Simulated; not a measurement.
# O6CaBa2W, PBE: a self-consistent calculation at fixed positions

Program: an electronic-structure code (development build), plane waves with its own PAW datasets. The cell is strained, with displaced atoms. It was generated, and needn't be a real material.

## Input

Lengths are in Å, energies in eV and positions fractional. Keys for the starting density, mixing and convergence are left out.

```yaml
crystal:
  lattice:
    - [0.001061, 6.002211, -4.1e-05]
    - [6.002454, 0.001061, -0.000766]
    - [3.0023, 3.001665, -4.250056]
  atoms:
    - { symbol: O, position: [0.229834, 0.213993, 0.011087] }
    - { symbol: O, position: [0.225457, 0.740148, 0.005415] }
    - { symbol: O, position: [0.707848, 0.768254, 0.024926] }
    - { symbol: O, position: [0.762961, 0.285701, 0.991502] }
    - { symbol: Ca, position: [0.515153, 0.486698, 0.99303] }
    - { symbol: Ba, position: [0.744047, 0.247166, 0.531396] }
    - { symbol: Ba, position: [0.238616, 0.71896, 0.487431] }
    - { symbol: W, position: [0.012543, 0.011174, 0.981918] }
    - { symbol: O, position: [0.229648, 0.224673, 0.547759] }
    - { symbol: O, position: [0.784147, 0.807695, 0.421728] }
kpoints:
  mp_grid: { grid: [4, 4, 4], shift: [0.0, 0.0, 0.5] }
magnetization:
  spin_polarized: false
scf:
  occupations: { method: cold, width: 0.0727 }
  lower_state_search: "off"
hamiltonian:
  pseudopotentials: { kind: paw }
  xc: pbe
basis:
  ecutwfc: 420
```

## Result

- Free energy: -27516.7448 eV per cell, -2751.6745 eV per atom (its zero depends on the PAW datasets)
- Energy extrapolated to zero smearing: -27516.7448 eV per cell
- Valence electrons: 80
- k-points at the start of the run: 32
- Spin: not polarised

Electrons near each atom are the smooth valence density's integral over a sphere (radii in Å: O 0.95, Ca 1.40, Ba 1.40, W 1.40). The spheres may overlap, only waves up to 11 Å⁻¹ are summed, and the values aren't ionic charges.

| Atom | Electrons |
|---|---|
| O 1 | 5.71 |
| O 2 | 5.63 |
| O 3 | 5.64 |
| O 4 | 5.70 |
| Ca 5 | 9.11 |
| Ba 6 | 7.35 |
| Ba 7 | 7.37 |
| W 8 | 13.09 |
| O 9 | 5.75 |
| O 10 | 5.73 |

Long-wave Fourier components of the smooth valence density, as the integral over the cell of the density times exp(-iG·r), in electrons:

| h k l | d, Å | Re | Im |
|---|---|---|---|
| 0 1 1 | 4.904 | 8.29 | -0.47 |
| 1 0 1 | 4.903 | 3.68 | 0.98 |
| 1 0 0 | 4.903 | 5.29 | -0.14 |
| 0 1 0 | 4.902 | 4.65 | -1.45 |
| 0 0 1 | 4.250 | 17.3 | 0.00 |
| 1 1 1 | 4.245 | 16.6 | -3.58 |
| 1 -1 0 | 4.244 | 15.7 | 0.04 |
| 1 1 2 | 3.004 | 10.7 | 0.41 |
| 1 -1 -1 | 3.003 | 10.1 | -0.54 |
| 1 1 0 | 3.003 | 11.4 | -1.49 |
| 1 -1 1 | 3.002 | 11.5 | -2.96 |
| 0 2 1 | 3.001 | 10.9 | 2.41 |
| 2 0 1 | 3.001 | 10.9 | -3.98 |
| 0 1 2 | 2.562 | -3.36 | -0.61 |

This state isn't known to be the ground state.
